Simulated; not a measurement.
# Ge3Pb3Li3, PBE: a self-consistent calculation at fixed positions

Program: an electronic-structure code (development build), plane waves with its own PAW datasets. The cell is a known structure type with other elements put in, at an estimated volume. It was generated, and needn't be a real material.

## Input

Lengths are in Å, energies in eV and positions fractional. Keys for the starting density, mixing and convergence are left out.

```yaml
crystal:
  lattice:
    - [2.353792, 4.076883, 0.0]
    - [-2.353792, 4.076883, 0.0]
    - [0.0, 0.0, 10.306939]
  atoms:
    - { symbol: Ge, position: [0.0, 0.0, 0.0] }
    - { symbol: Pb, position: [0.0, 0.0, 0.29483] }
    - { symbol: Pb, position: [0.0, 0.0, 0.70517] }
    - { symbol: Li, position: [0.3333, 0.3334, 0.5] }
    - { symbol: Pb, position: [0.6667, 0.6666, 0.0] }
    - { symbol: Li, position: [0.3333, 0.3334, 0.16] }
    - { symbol: Li, position: [0.3334, 0.3333, 0.84] }
    - { symbol: Ge, position: [0.6667, 0.6666, 0.36328] }
    - { symbol: Ge, position: [0.6666, 0.6667, 0.63672] }
kpoints:
  mp_grid: { grid: [5, 5, 2], shift: [0.0, 0.0, 0.5] }
magnetization:
  spin_polarized: false
scf:
  occupations: { method: fermi_dirac }
  lower_state_search: "off"
hamiltonian:
  pseudopotentials: { kind: paw }
  xc: pbe
basis:
  ecutwfc: 420
```

## Result

- Free energy: -49218.0168 eV per cell, -5468.6685 eV per atom (its zero depends on the PAW datasets)
- Energy extrapolated to zero smearing: -49217.9541 eV per cell
- Valence electrons: 93
- k-points at the start of the run: 25
- Spin: not polarised

Electrons near each atom are the smooth valence density's integral over a sphere (radii in Å: Ge 1.40, Pb 1.40, Li 1.40). The spheres may overlap, only waves up to 11 Å⁻¹ are summed, and the values aren't ionic charges.

| Atom | Electrons |
|---|---|
| Ge 1 | 12.91 |
| Pb 2 | 12.08 |
| Pb 3 | 12.08 |
| Li 4 | 2.48 |
| Pb 5 | 12.18 |
| Li 6 | 2.53 |
| Li 7 | 2.53 |
| Ge 8 | 12.80 |
| Ge 9 | 12.80 |

Long-wave Fourier components of the smooth valence density, as its integral over the cell times exp(-iG·r), in electrons:

| h k l | d, Å | Re | Im |
|---|---|---|---|
| 0 0 1 | 10.307 | 1.90 | 0.00 |
| 0 0 2 | 5.154 | 1.27 | 0.00 |
| 0 1 0 | 4.077 | 11.3 | 22.3 |
| 1 0 0 | 4.077 | 11.3 | 22.3 |
| 1 1 0 | 4.077 | 11.4 | -22.3 |
| 0 1 1 | 3.791 | 8.20 | -4.44 |
| 0 1 -1 | 3.791 | 8.20 | -4.45 |
| 1 0 1 | 3.791 | 8.21 | -4.45 |
| 1 0 -1 | 3.791 | 8.20 | -4.44 |
| 1 1 1 | 3.791 | 8.20 | 4.45 |
| 1 1 -1 | 3.791 | 8.20 | 4.45 |
| 0 0 3 | 3.436 | 43.4 | 0.00 |
| 0 1 2 | 3.197 | -6.12 | 4.09 |
| 0 1 -2 | 3.197 | -6.13 | 4.10 |

This state isn't known to be the ground state.
